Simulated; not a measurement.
# RhHf, r2SCAN: a self-consistent calculation at fixed positions

Program: an electronic-structure code (development build), plane waves with its own PAW datasets. The cell is strained, with displaced atoms. It was generated, and needn't be a real material.

## Input

Lengths are in Å, energies in eV and positions fractional. Keys for the starting density, mixing and convergence are left out.

```yaml
crystal:
  lattice:
    - [3.263067, 0.002285, -0.000608]
    - [0.002285, 3.260154, -9.9e-05]
    - [-0.000608, -9.9e-05, 3.307587]
  atoms:
    - { symbol: Rh, position: [0.474817, 0.496484, 0.507855] }
    - { symbol: Hf, position: [0.021441, 0.004951, 0.003905] }
kpoints:
  mp_grid: { grid: [6, 6, 5], shift: [0.5, 0.5, 0.0] }
magnetization:
  spin_polarized: false
scf:
  occupations: { method: fermi_dirac }
  lower_state_search: "off"
hamiltonian:
  pseudopotentials: { kind: paw }
  xc: r2scan
basis:
  ecutwfc: 500
```

## Result

- Free energy: -22149.9932 eV per cell, -11074.9966 eV per atom (its zero depends on the PAW datasets)
- Energy extrapolated to zero smearing: -22149.9460 eV per cell
- Valence electrons: 43
- k-points at the start of the run: 90
- Spin: not polarised

Electrons near each atom are the smooth valence density's integral over a sphere (radii in Å: Rh 1.40, Hf 1.40). The spheres may overlap, only waves up to 11 Å⁻¹ are summed, and the values aren't ionic charges.

| Atom | Electrons |
|---|---|
| Rh 1 | 16.41 |
| Hf 2 | 24.00 |

Long-wave Fourier components of the smooth valence density, as the integral over the cell of the density times exp(-iG·r), in electrons:

| h k l | d, Å | Re | Im |
|---|---|---|---|
| 0 0 1 | 3.308 | 6.85 | 0.12 |
| 1 0 0 | 3.263 | 6.78 | -4.30 |
| 0 1 0 | 3.260 | 6.80 | -0.83 |
| 1 0 -1 | 2.323 | 22.1 | 0.13 |
| 1 0 1 | 2.322 | 22.1 | -1.35 |
| 0 1 -1 | 2.322 | 22.3 | 0.49 |
| 0 1 1 | 2.322 | 22.3 | -1.01 |
| 1 1 0 | 2.308 | 21.9 | -0.86 |
| 1 -1 0 | 2.305 | 22.0 | -0.35 |
| 1 1 -1 | 1.893 | 5.42 | -2.96 |
| 1 1 1 | 1.892 | 5.22 | -2.93 |
| 1 -1 -1 | 1.891 | 5.44 | -2.00 |
| 1 -1 1 | 1.891 | 5.30 | -1.97 |
| 0 0 2 | 1.654 | 14.0 | -0.92 |

This state isn't known to be the ground state.
